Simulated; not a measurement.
# Pb3C6Se5, r2SCAN: a self-consistent calculation at fixed positions

Program: an electronic-structure code (development build), plane waves with its own PAW datasets. The cell is a crystal's, with a point defect. It was generated, and needn't be a real material.

## Input

Lengths are in Å, energies in eV and positions fractional. Keys for the starting density, mixing and convergence are left out.

```yaml
crystal:
  lattice:
    - [9.277739, 0.041711, -0.026927]
    - [-4.602742, 7.908483, -0.01573]
    - [-0.011887, -0.014882, 4.029552]
  atoms:
    - { symbol: Pb, position: [0.503883, 0.493513, 0.515984] }
    - { symbol: Pb, position: [0.993541, 0.497543, 0.502726] }
    - { symbol: Pb, position: [0.503967, 0.008672, 0.494674] }
    - { symbol: C, position: [0.923381, 0.838008, 0.022226] }
    - { symbol: C, position: [0.080927, 0.90668, 0.988725] }
    - { symbol: C, position: [0.170665, 0.086227, 0.007833] }
    - { symbol: C, position: [0.084719, 0.185436, 0.014572] }
    - { symbol: C, position: [0.927785, 0.093749, 0.997656] }
    - { symbol: C, position: [0.810019, 0.911305, 0.006087] }
    - { symbol: Se, position: [0.78805, 0.59074, 0.013996] }
    - { symbol: Se, position: [0.207191, 0.800756, 0.002387] }
    - { symbol: Se, position: [0.40297, 0.204736, 0.005254] }
    - { symbol: Se, position: [0.212073, 0.421109, 0.004275] }
    - { symbol: Se, position: [0.597042, 0.818389, 0.030662] }
kpoints:
  mp_grid: { grid: [3, 3, 5], shift: [0.0, 0.0, 0.0] }
magnetization:
  spin_polarized: false
scf:
  occupations: { method: cold, width: 0.0552 }
  lower_state_search: "off"
hamiltonian:
  pseudopotentials: { kind: paw }
  xc: r2scan
basis:
  ecutwfc: 500
```

## Result

- Free energy: -64657.7173 eV per cell, -4618.4084 eV per atom (its zero depends on the PAW datasets)
- Energy extrapolated to zero smearing: -64657.7173 eV per cell
- Valence electrons: 146
- k-points at the start of the run: 23
- Spin: not polarised

Electrons near each atom are the smooth valence density's integral over a sphere (radii in Å: Pb 1.40, C 1.06, Se 1.40). The spheres may overlap, only waves up to 11 Å⁻¹ are summed, and the values aren't ionic charges.

| Atom | Electrons |
|---|---|
| Pb 1 | 11.86 |
| Pb 2 | 11.82 |
| Pb 3 | 11.86 |
| C 4 | 4.57 |
| C 5 | 4.82 |
| C 6 | 4.42 |
| C 7 | 4.73 |
| C 8 | 4.50 |
| C 9 | 4.47 |
| Se 10 | 15.19 |
| Se 11 | 15.26 |
| Se 12 | 15.31 |
| Se 13 | 15.26 |
| Se 14 | 15.49 |

Long-wave Fourier components of the smooth valence density, as its integral over the cell times exp(-iG·r), in electrons:

| h k l | d, Å | Re | Im |
|---|---|---|---|
| 1 0 0 | 8.039 | -9.90 | -13.5 |
| 1 -1 0 | 7.976 | 7.03 | -8.33 |
| 0 1 0 | 7.929 | -7.37 | 12.8 |
| 2 -1 0 | 4.639 | -8.56 | 8.70 |
| 1 1 0 | 4.611 | -32.0 | 1.82 |
| 1 -2 0 | 4.575 | -9.14 | 11.2 |
| 0 0 1 | 4.029 | 52.2 | -4.35 |
| 2 0 0 | 4.020 | 6.54 | -7.28 |
| 2 -2 0 | 3.988 | -8.52 | 7.35 |
| 0 2 0 | 3.965 | 13.0 | 9.70 |
| 1 0 -1 | 3.615 | 8.05 | -13.6 |
| 0 1 -1 | 3.603 | 9.23 | 13.6 |
| 1 -1 -1 | 3.598 | 21.9 | -4.21 |
| 1 -1 1 | 3.595 | 24.3 | -5.08 |

This state isn't known to be the ground state.
